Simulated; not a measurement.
# Cl4Bi2Ag2S2, PBE with spin-orbit coupling: a self-consistent calculation at fixed positions

Program: an electronic-structure code (development build), plane waves with its own PAW datasets. The cell is a crystal's, with a point defect. It was generated, and needn't be a real material.

## Input

Lengths are in Å, energies in eV and positions fractional. Keys for the starting density, mixing and convergence are left out.

```yaml
crystal:
  lattice:
    - [3.933916, 0.040523, 0.138558]
    - [1.896995, -6.963985, 0.273604]
    - [-0.30789, 0.262976, -8.925929]
  atoms:
    - { symbol: Cl, position: [0.351278, 0.280321, 0.448294] }
    - { symbol: Cl, position: [0.688409, 0.641166, 0.934236] }
    - { symbol: Cl, position: [0.65046, 0.688109, 0.603589] }
    - { symbol: Cl, position: [0.317289, 0.320903, 0.002739] }
    - { symbol: Bi, position: [0.350404, 0.414139, 0.762663] }
    - { symbol: Ag, position: [0.747894, 0.574248, 0.262927] }
    - { symbol: Bi, position: [0.935975, 0.029866, 0.481281] }
    - { symbol: Ag, position: [0.999566, 0.051125, 0.024021] }
    - { symbol: S, position: [0.986654, 0.156048, 0.740939] }
    - { symbol: S, position: [0.058014, 0.838582, 0.290979] }
kpoints:
  mp_grid: { grid: [5, 3, 2], shift: [0.0, 0.5, 0.5] }
magnetization:
  noncollinear: true
  spin_orbit: true
scf:
  occupations: { method: fermi_dirac }
hamiltonian:
  pseudopotentials: { kind: paw_fr }
  xc: pbe
total_charge: 2
basis:
  ecutwfc: 420
```

## Result

- Free energy: -46198.6161 eV per cell, -4619.8616 eV per atom (its zero depends on the PAW datasets)
- Energy extrapolated to zero smearing: -46198.5857 eV per cell
- Valence electrons: 106
- k-points at the start of the run: 15
- Spin: spinor wavefunctions, with every site's spin moment under 0.01 μB

Electrons near each atom are the smooth valence density's integral over a sphere (radii in Å: Cl 1.28, Bi 1.40, Ag 1.40, S 1.32). The spheres may overlap, only waves up to 11 Å⁻¹ are summed, and the values aren't ionic charges.

| Atom | Electrons |
|---|---|
| Cl 1 | 6.17 |
| Cl 2 | 6.09 |
| Cl 3 | 6.06 |
| Cl 4 | 6.25 |
| Bi 5 | 12.72 |
| Ag 6 | 17.69 |
| Bi 7 | 12.97 |
| Ag 8 | 17.71 |
| S 9 | 5.26 |
| S 10 | 5.46 |

Long-wave Fourier components of the smooth valence density, as its integral over the cell times exp(-iG·r), in electrons:

| h k l | d, Å | Re | Im |
|---|---|---|---|
| 0 0 1 | 8.898 | 3.33 | -4.02 |
| 0 1 0 | 6.974 | -1.98 | -7.45 |
| 0 1 -1 | 5.655 | -12.8 | -3.50 |
| 0 1 1 | 5.336 | 13.8 | -6.16 |
| 0 0 2 | 4.449 | 5.68 | 5.34 |
| 0 1 -2 | 3.857 | 33.8 | -6.08 |
| 1 0 0 | 3.802 | 15.3 | 9.75 |
| 1 1 0 | 3.756 | 12.0 | -7.66 |
| 0 1 2 | 3.653 | 34.4 | -16.5 |
| 1 1 -1 | 3.569 | 16.8 | -7.42 |
| 1 0 -1 | 3.564 | -10.3 | 4.64 |
| 0 2 0 | 3.487 | 18.9 | -17.2 |
| 1 0 1 | 3.433 | 20.5 | -13.6 |
| 1 1 1 | 3.361 | -8.59 | -2.76 |

This state isn't known to be the ground state.
